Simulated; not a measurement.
# SnLuO4Bi2, r2SCAN +U: a self-consistent calculation at fixed positions

Program: an electronic-structure code (development build), plane waves with its own PAW datasets. The cell is a known structure type with other elements put in, then strained and with its atoms displaced. It was generated, and needn't be a real material.

## Input

Lengths are in Å, energies in eV and positions fractional. Keys for the starting density, mixing and convergence are left out.

```yaml
crystal:
  lattice:
    - [3.85745, -0.083923, -0.042722]
    - [-0.083923, 3.986798, 0.0199]
    - [-0.09896, 0.046095, 8.986752]
  atoms:
    - { symbol: Sn, position: [0.017164, 0.983196, 0.493434] }
    - { symbol: Lu, position: [0.002494, 0.978665, 0.000482] }
    - { symbol: O, position: [0.502882, 0.024396, 0.849006] }
    - { symbol: O, position: [0.016703, 0.518618, 0.851123] }
    - { symbol: O, position: [0.45809, 0.992496, 0.149407] }
    - { symbol: O, position: [0.001457, 0.492354, 0.138766] }
    - { symbol: Bi, position: [0.490449, 0.49998, 0.733843] }
    - { symbol: Bi, position: [0.493771, 0.535527, 0.277416] }
kpoints:
  mp_grid: { grid: [5, 5, 2], shift: [0.5, 0.5, 0.0] }
magnetization:
  spin_polarized: false
scf:
  occupations: { method: cold, width: 0.2752 }
  lower_state_search: "off"
hamiltonian:
  pseudopotentials: { kind: paw }
  xc: r2scan
  hubbard:
    projectors: all-electron-ortho-atomic
    sites: [{ species: Lu, l: f, u_eff: 5.81 }]
total_charge: 2
basis:
  ecutwfc: 500
```

## Result

- Free energy: -47903.4861 eV per cell, -5987.9358 eV per atom (its zero depends on the PAW datasets)
- Energy extrapolated to zero smearing: -47903.5004 eV per cell
- Valence electrons: 91
- k-points at the start of the run: 26
- Spin: not polarised

Electrons near each atom are the smooth valence density's integral over a sphere (radii in Å: Sn 1.40, Lu 1.40, O 0.95, Bi 1.40). The spheres may overlap, only waves up to 11 Å⁻¹ are summed, and the values aren't ionic charges.

| Atom | Electrons |
|---|---|
| Sn 1 | 11.81 |
| Lu 2 | 22.79 |
| O 3 | 5.64 |
| O 4 | 5.66 |
| O 5 | 5.63 |
| O 6 | 5.60 |
| Bi 7 | 12.66 |
| Bi 8 | 12.59 |

Eigenvalues of the Hubbard occupation matrices (for one spin):

- Lu 2 4f: 1.00 1.00 1.00 1.00 1.00 1.00 1.00

Long-wave Fourier components of the smooth valence density, as its integral over the cell times exp(-iG·r), in electrons:

| h k l | d, Å | Re | Im |
|---|---|---|---|
| 0 0 1 | 8.985 | 21.2 | -0.21 |
| 0 0 2 | 4.492 | 4.53 | 1.99 |
| 0 1 0 | 3.984 | 9.57 | 5.66 |
| 1 0 0 | 3.854 | 9.68 | -4.11 |
| 0 1 1 | 3.655 | 14.2 | 0.12 |
| 0 1 -1 | 3.629 | 9.75 | 1.98 |
| 1 0 -1 | 3.570 | 13.4 | 0.26 |
| 1 0 1 | 3.514 | 12.2 | -0.74 |
| 0 0 3 | 2.995 | -1.37 | -2.78 |
| 0 1 2 | 2.995 | 38.6 | 1.24 |
| 0 1 -2 | 2.967 | 39.3 | 1.88 |
| 1 0 -2 | 2.957 | 41.0 | 0.80 |
| 1 0 2 | 2.894 | 39.0 | -0.65 |
| 1 -1 0 | 2.831 | 21.0 | -3.09 |

This state isn't known to be the ground state.
